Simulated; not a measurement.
# Ni2CB2Ce, PBE: a self-consistent calculation at fixed positions

Program: an electronic-structure code (development build), plane waves with its own PAW datasets. The cell is a known structure type with other elements put in, then strained and with its atoms displaced. It was generated, and needn't be a real material.

## Input

Lengths are in Å, energies in eV and positions fractional. Keys for the starting density, mixing and convergence are left out.

```yaml
crystal:
  lattice:
    - [0.066155, 3.747175, -0.043592]
    - [3.942971, 0.066155, -0.027359]
    - [2.041373, 1.965315, -5.005777]
  atoms:
    - { symbol: Ni, position: [0.750313, 0.252838, 0.489567] }
    - { symbol: Ni, position: [0.24335, 0.725202, 0.503726] }
    - { symbol: C, position: [0.976906, 0.999928, 0.008866] }
    - { symbol: B, position: [0.152265, 0.145798, 0.700714] }
    - { symbol: B, position: [0.846707, 0.853756, 0.284709] }
    - { symbol: Ce, position: [0.505327, 0.508007, 0.991451] }
kpoints:
  mp_grid: { grid: [5, 5, 4], shift: [0.5, 0.0, 0.0] }
magnetization:
  spin_polarized: false
scf:
  occupations: { method: fermi_dirac }
  lower_state_search: "off"
hamiltonian:
  pseudopotentials: { kind: paw }
  xc: pbe
basis:
  ecutwfc: 420
```

## Result

- Free energy: -18820.1185 eV per cell, -3136.6864 eV per atom (its zero depends on the PAW datasets)
- Energy extrapolated to zero smearing: -18820.0024 eV per cell
- Valence electrons: 58
- k-points at the start of the run: 51
- Spin: not polarised

Electrons near each atom are the smooth valence density's integral over a sphere (radii in Å: Ni 1.38, C 1.06, B 1.15, Ce 1.40). The spheres may overlap, only waves up to 11 Å⁻¹ are summed, and the values aren't ionic charges.

| Atom | Electrons |
|---|---|
| Ni 1 | 17.84 |
| Ni 2 | 17.85 |
| C 3 | 4.27 |
| B 4 | 3.17 |
| B 5 | 3.49 |
| Ce 6 | 9.35 |

Long-wave Fourier components of the smooth valence density, as its integral over the cell times exp(-iG·r), in electrons:

| h k l | d, Å | Re | Im |
|---|---|---|---|
| 0 0 1 | 4.969 | -21.9 | -0.47 |
| 0 1 1 | 3.681 | 0.17 | 0.03 |
| 0 1 0 | 3.646 | -3.61 | 0.15 |
| 1 0 1 | 3.531 | -0.18 | 0.26 |
| 1 0 0 | 3.478 | -0.41 | 0.63 |
| 1 1 1 | 2.762 | -17.3 | -2.67 |
| 1 -1 0 | 2.670 | -17.5 | 1.63 |
| 0 1 2 | 2.553 | -3.12 | -0.62 |
| 0 1 -1 | 2.519 | 0.21 | 0.72 |
| 1 0 2 | 2.510 | -4.62 | -0.47 |
| 0 0 2 | 2.485 | 27.7 | 0.93 |
| 1 0 -1 | 2.453 | -4.46 | 0.76 |
| 1 1 2 | 2.442 | 28.5 | 3.22 |
| 1 1 0 | 2.387 | 27.7 | 2.20 |

This state isn't known to be the ground state.
